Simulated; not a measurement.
# H8Yb4, PBE: a self-consistent calculation at fixed positions

Program: an electronic-structure code (development build), plane waves with its own PAW datasets. The cell is strained, with displaced atoms. It was generated, and needn't be a real material.

## Input

Lengths are in Å, energies in eV and positions fractional. Keys for the starting density, mixing and convergence are left out.

```yaml
crystal:
  lattice:
    - [5.802357, 0.01838, -0.00671]
    - [0.011148, 3.501389, -0.009823]
    - [-0.00773, -0.018656, 6.660761]
  atoms:
    - { symbol: H, position: [0.005584, 0.253106, 0.737961] }
    - { symbol: H, position: [0.492792, 0.752366, 0.237532] }
    - { symbol: H, position: [0.509733, 0.247455, 0.753767] }
    - { symbol: H, position: [0.989779, 0.745214, 0.250245] }
    - { symbol: Yb, position: [0.245157, 0.248755, 0.106576] }
    - { symbol: Yb, position: [0.266145, 0.760839, 0.605446] }
    - { symbol: Yb, position: [0.745532, 0.249968, 0.388136] }
    - { symbol: Yb, position: [0.758438, 0.749295, 0.896336] }
    - { symbol: H, position: [0.241236, 0.249967, 0.432225] }
    - { symbol: H, position: [0.269905, 0.748117, 0.921478] }
    - { symbol: H, position: [0.738842, 0.237845, 0.073441] }
    - { symbol: H, position: [0.758721, 0.75776, 0.568651] }
kpoints:
  mp_grid: { grid: [3, 5, 3], shift: [0.5, 0.0, 0.0] }
magnetization:
  spin_polarized: false
scf:
  occupations: { method: fermi_dirac }
  lower_state_search: "off"
hamiltonian:
  pseudopotentials: { kind: paw }
  xc: pbe
basis:
  ecutwfc: 420
```

## Result

- Free energy: -55312.9264 eV per cell, -4609.4105 eV per atom (its zero depends on the PAW datasets)
- Energy extrapolated to zero smearing: -55312.8314 eV per cell
- Valence electrons: 104
- k-points at the start of the run: 23
- Spin: not polarised

Electrons near each atom are the smooth valence density's integral over a sphere (radii in Å: H 0.66, Yb 1.40). The spheres may overlap, only waves up to 11 Å⁻¹ are summed, and the values aren't ionic charges.

| Atom | Electrons |
|---|---|
| H 1 | 0.62 |
| H 2 | 0.63 |
| H 3 | 0.63 |
| H 4 | 0.63 |
| Yb 5 | 22.11 |
| Yb 6 | 22.12 |
| Yb 7 | 22.12 |
| Yb 8 | 22.11 |
| H 9 | 0.70 |
| H 10 | 0.70 |
| H 11 | 0.71 |
| H 12 | 0.70 |

Long-wave Fourier components of the smooth valence density, as its integral over the cell times exp(-iG·r), in electrons:

| h k l | d, Å | Re | Im |
|---|---|---|---|
| 0 0 1 | 6.661 | 0.59 | -0.96 |
| 1 0 0 | 5.802 | -1.06 | 0.13 |
| 1 0 -1 | 4.380 | 2.18 | 1.29 |
| 1 0 1 | 4.370 | 3.59 | 0.02 |
| 0 1 0 | 3.501 | 1.37 | -0.06 |
| 0 0 2 | 3.330 | 14.6 | -0.05 |
| 0 1 -1 | 3.106 | 39.3 | -0.69 |
| 0 1 1 | 3.092 | -40.9 | 0.45 |
| 1 1 0 | 3.006 | -0.28 | -2.09 |
| 1 -1 0 | 2.989 | -0.08 | -0.34 |
| 2 0 0 | 2.901 | -64.4 | 3.19 |
| 1 0 -2 | 2.891 | 60.1 | -2.10 |
| 1 0 2 | 2.885 | -60.3 | 0.74 |
| 1 1 -1 | 2.746 | -47.1 | 2.21 |

This state isn't known to be the ground state.
